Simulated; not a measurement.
# Cr8Ti4, a composed functional: a self-consistent calculation at fixed positions

Program: an electronic-structure code (development build), plane waves with its own PAW datasets. The cell is disordered. It was generated, and needn't be a real material.

## Input

Lengths are in Å, energies in eV and positions fractional. Keys for the starting density, mixing and convergence are left out.

```yaml
crystal:
  lattice:
    - [5.092554, -1.138154, -0.754378]
    - [0.118937, 6.054349, -0.322985]
    - [0.417527, 0.572546, 5.440912]
  atoms:
    - { symbol: Cr, position: [0.776325, 0.060117, 0.738803] }
    - { symbol: Cr, position: [0.81495, 0.019929, 0.172172] }
    - { symbol: Cr, position: [0.453239, 0.492697, 0.258267] }
    - { symbol: Cr, position: [0.780587, 0.397747, 0.521323] }
    - { symbol: Cr, position: [0.900067, 0.708103, 0.776124] }
    - { symbol: Cr, position: [0.566086, 0.347934, 0.894849] }
    - { symbol: Cr, position: [0.514318, 0.76215, 0.939034] }
    - { symbol: Cr, position: [0.163458, 0.148787, 0.458134] }
    - { symbol: Ti, position: [0.439755, 0.87446, 0.400383] }
    - { symbol: Ti, position: [0.212223, 0.026155, 0.964561] }
    - { symbol: Ti, position: [0.240546, 0.519258, 0.639152] }
    - { symbol: Ti, position: [0.025274, 0.400248, 0.045302] }
kpoints:
  mp_grid: { grid: [4, 3, 4], shift: [0.0, 0.0, 0.0] }
magnetization:
  spin_polarized: false
scf:
  occupations: { method: gaussian, width: 0.0994 }
  lower_state_search: "off"
hamiltonian:
  pseudopotentials: { kind: paw }
  xc: { exchange: r2scan, correlation: pbe }
basis:
  ecutwfc: 500
```

## Result

- Free energy: -37062.6613 eV per cell, -3088.5551 eV per atom (its zero depends on the PAW datasets)
- Energy extrapolated to zero smearing: -37062.6279 eV per cell
- Valence electrons: 160
- k-points at the start of the run: 26
- Spin: not polarised

Electrons near each atom are the smooth valence density's integral over a sphere (radii in Å: Cr 1.40, Ti 1.40). The spheres may overlap, only waves up to 11 Å⁻¹ are summed, and the values aren't ionic charges.

| Atom | Electrons |
|---|---|
| Cr 1 | 14.05 |
| Cr 2 | 13.82 |
| Cr 3 | 13.90 |
| Cr 4 | 13.79 |
| Cr 5 | 13.82 |
| Cr 6 | 13.87 |
| Cr 7 | 14.02 |
| Cr 8 | 13.61 |
| Ti 9 | 11.15 |
| Ti 10 | 11.24 |
| Ti 11 | 11.48 |
| Ti 12 | 11.26 |

Long-wave Fourier components of the smooth valence density, as its integral over the cell times exp(-iG·r), in electrons:

| h k l | d, Å | Re | Im |
|---|---|---|---|
| 0 1 0 | 5.951 | -1.75 | -9.14 |
| 0 0 1 | 5.460 | 8.25 | 13.0 |
| 1 0 0 | 5.160 | -5.99 | 9.28 |
| 1 -1 0 | 4.314 | 8.22 | 16.6 |
| 0 1 1 | 4.099 | -1.49 | 3.16 |
| 0 1 -1 | 3.952 | 11.4 | 11.6 |
| 1 0 -1 | 3.915 | 7.07 | -2.38 |
| 1 0 1 | 3.605 | -16.7 | 14.9 |
| 1 1 0 | 3.584 | 10.7 | -7.33 |
| 1 -1 -1 | 3.554 | -7.28 | 10.0 |
| 1 -1 1 | 3.238 | 17.6 | -5.59 |
| 1 1 -1 | 3.046 | 14.1 | 12.2 |
| 0 2 0 | 2.975 | 20.7 | 7.70 |
| 1 1 1 | 2.949 | -11.9 | 0.88 |

This state isn't known to be the ground state.
